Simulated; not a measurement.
# Ru4Th2, PBE: a self-consistent calculation at fixed positions

Program: an electronic-structure code (development build), plane waves with its own PAW datasets. The cell is a known structure type with other elements put in, then strained and with its atoms displaced. It was generated, and needn't be a real material.

## Input

Lengths are in Å, energies in eV and positions fractional. Keys for the starting density, mixing and convergence are left out.

```yaml
crystal:
  lattice:
    - [0.00374, 3.907193, 3.905363]
    - [3.918321, 0.025905, 3.883198]
    - [3.930121, 3.896828, 0.014105]
  atoms:
    - { symbol: Ru, position: [0.627635, 0.620858, 0.638871] }
    - { symbol: Ru, position: [0.112646, 0.614815, 0.615872] }
    - { symbol: Ru, position: [0.580985, 0.635434, 0.139152] }
    - { symbol: Ru, position: [0.608978, 0.137241, 0.626947] }
    - { symbol: Th, position: [0.989608, 0.985414, 0.998182] }
    - { symbol: Th, position: [0.243457, 0.240993, 0.243829] }
kpoints:
  mp_grid: { grid: [4, 4, 4], shift: [0.0, 0.5, 0.0] }
magnetization:
  spin_polarized: false
scf:
  occupations: { method: fermi_dirac }
  lower_state_search: "off"
hamiltonian:
  pseudopotentials: { kind: paw }
  xc: pbe
basis:
  ecutwfc: 420
```

## Result

- Free energy: -49983.7328 eV per cell, -8330.6221 eV per atom (its zero depends on the PAW datasets)
- Energy extrapolated to zero smearing: -49983.6155 eV per cell
- Valence electrons: 88
- k-points at the start of the run: 32
- Spin: not polarised

Electrons near each atom are the smooth valence density's integral over a sphere (radii in Å: Ru 1.40, Th 1.40). The spheres may overlap, only waves up to 11 Å⁻¹ are summed, and the values aren't ionic charges.

| Atom | Electrons |
|---|---|
| Ru 1 | 15.15 |
| Ru 2 | 15.17 |
| Ru 3 | 15.17 |
| Ru 4 | 15.14 |
| Th 5 | 8.64 |
| Th 6 | 8.64 |

Long-wave Fourier components of the smooth valence density, as its integral over the cell times exp(-iG·r), in electrons:

| h k l | d, Å | Re | Im |
|---|---|---|---|
| 1 1 1 | 4.520 | -8.08 | -13.2 |
| 1 0 0 | 4.514 | -12.8 | 8.49 |
| 0 0 1 | 4.498 | -11.0 | 10.5 |
| 0 1 0 | 4.480 | -11.4 | 10.6 |
| 0 1 1 | 3.922 | 3.59 | -0.03 |
| 1 0 1 | 3.889 | -3.96 | -0.23 |
| 1 1 0 | 3.887 | 0.59 | 0.49 |
| 1 1 2 | 2.767 | 5.96 | 4.57 |
| 1 0 -1 | 2.764 | 6.72 | -1.59 |
| 2 1 1 | 2.762 | 5.69 | 4.15 |
| 1 2 1 | 2.758 | 5.72 | 5.29 |
| 1 -1 0 | 2.756 | 5.77 | 0.76 |
| 0 1 -1 | 2.736 | 5.99 | 1.73 |
| 1 2 2 | 2.365 | 10.2 | -15.1 |

This state isn't known to be the ground state.
